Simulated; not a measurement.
# Co3YLi2, r2SCAN: a self-consistent calculation at fixed positions

Program: an electronic-structure code (development build), plane waves with its own PAW datasets. The cell is a known structure type with other elements put in, at an estimated volume. It was generated, and needn't be a real material.

## Input

Lengths are in Å, energies in eV and positions fractional. Keys for the starting density, mixing and convergence are left out.

```yaml
crystal:
  lattice:
    - [2.63478443, 4.56357557, 0.0]
    - [-2.63478443, 4.56357557, 0.0]
    - [0.0, 0.0, 3.16633199]
  atoms:
    - { symbol: Co, position: [0.5, 0.5, 0.5], spin: 3.0 }
    - { symbol: Co, position: [0.5, 0.0, 0.5], spin: 3.0 }
    - { symbol: Co, position: [0.0, 0.5, 0.5], spin: 3.0 }
    - { symbol: "Y", position: [0.0, 0.0, 0.0] }
    - { symbol: Li, position: [0.3333, 0.3334, 0.0] }
    - { symbol: Li, position: [0.6666, 0.6667, 0.0] }
kpoints:
  mp_grid: { grid: [4, 4, 6], shift: [0.0, 0.0, 0.0] }
magnetization:
  spin_polarized: true
scf:
  occupations: { method: methfessel_paxton, width: 0.1629 }
hamiltonian:
  pseudopotentials: { kind: paw }
  xc: r2scan
basis:
  ecutwfc: 500
```

## Result

- Free energy: -19661.6639 eV per cell, -3276.9440 eV per atom (its zero depends on the PAW datasets)
- Energy extrapolated to zero smearing: -19661.6634 eV per cell
- Valence electrons: 68
- k-points at the start of the run: 28
- Spin: collinear
- Total spin moment of the cell: about 2.9 μB

Electrons near each atom are the smooth valence density's integral over a sphere (radii in Å: Co 1.39, Y 1.40, Li 1.40). The spheres may overlap, only waves up to 11 Å⁻¹ are summed, and the values aren't ionic charges. The spin moments are the program's own, from other spheres that don't overlap.

| Atom | Electrons | Spin moment, μB |
|---|---|---|
| Co 1 | 16.66 | 1.49 |
| Co 2 | 16.66 | 1.49 |
| Co 3 | 16.66 | 1.49 |
| Y 4 | 9.03 | -0.38 |
| Li 5 | 4.15 | -0.07 |
| Li 6 | 4.15 | -0.07 |

Long-wave Fourier components of the smooth valence density, as its integral over the cell times exp(-iG·r), in electrons:

| h k l | d, Å | Re | Im |
|---|---|---|---|
| 0 1 0 | 4.564 | -9.55 | 0.00 |
| 1 0 0 | 4.564 | -9.55 | 0.00 |
| 1 1 0 | 4.564 | -9.54 | 0.00 |
| 0 0 1 | 3.166 | -29.4 | 0.00 |
| 1 -1 0 | 2.635 | -3.74 | 0.00 |
| 1 2 0 | 2.635 | -3.74 | 0.00 |
| 2 1 0 | 2.635 | -3.74 | 0.00 |
| 0 1 1 | 2.602 | 14.2 | 0.00 |
| 0 1 -1 | 2.602 | 14.2 | 0.00 |
| 1 0 1 | 2.602 | 14.2 | 0.00 |
| 1 0 -1 | 2.602 | 14.2 | 0.00 |
| 1 1 1 | 2.602 | 14.2 | 0.00 |
| 1 1 -1 | 2.602 | 14.2 | 0.00 |
| 0 2 0 | 2.282 | 33.7 | 0.00 |

This state isn't known to be the ground state.
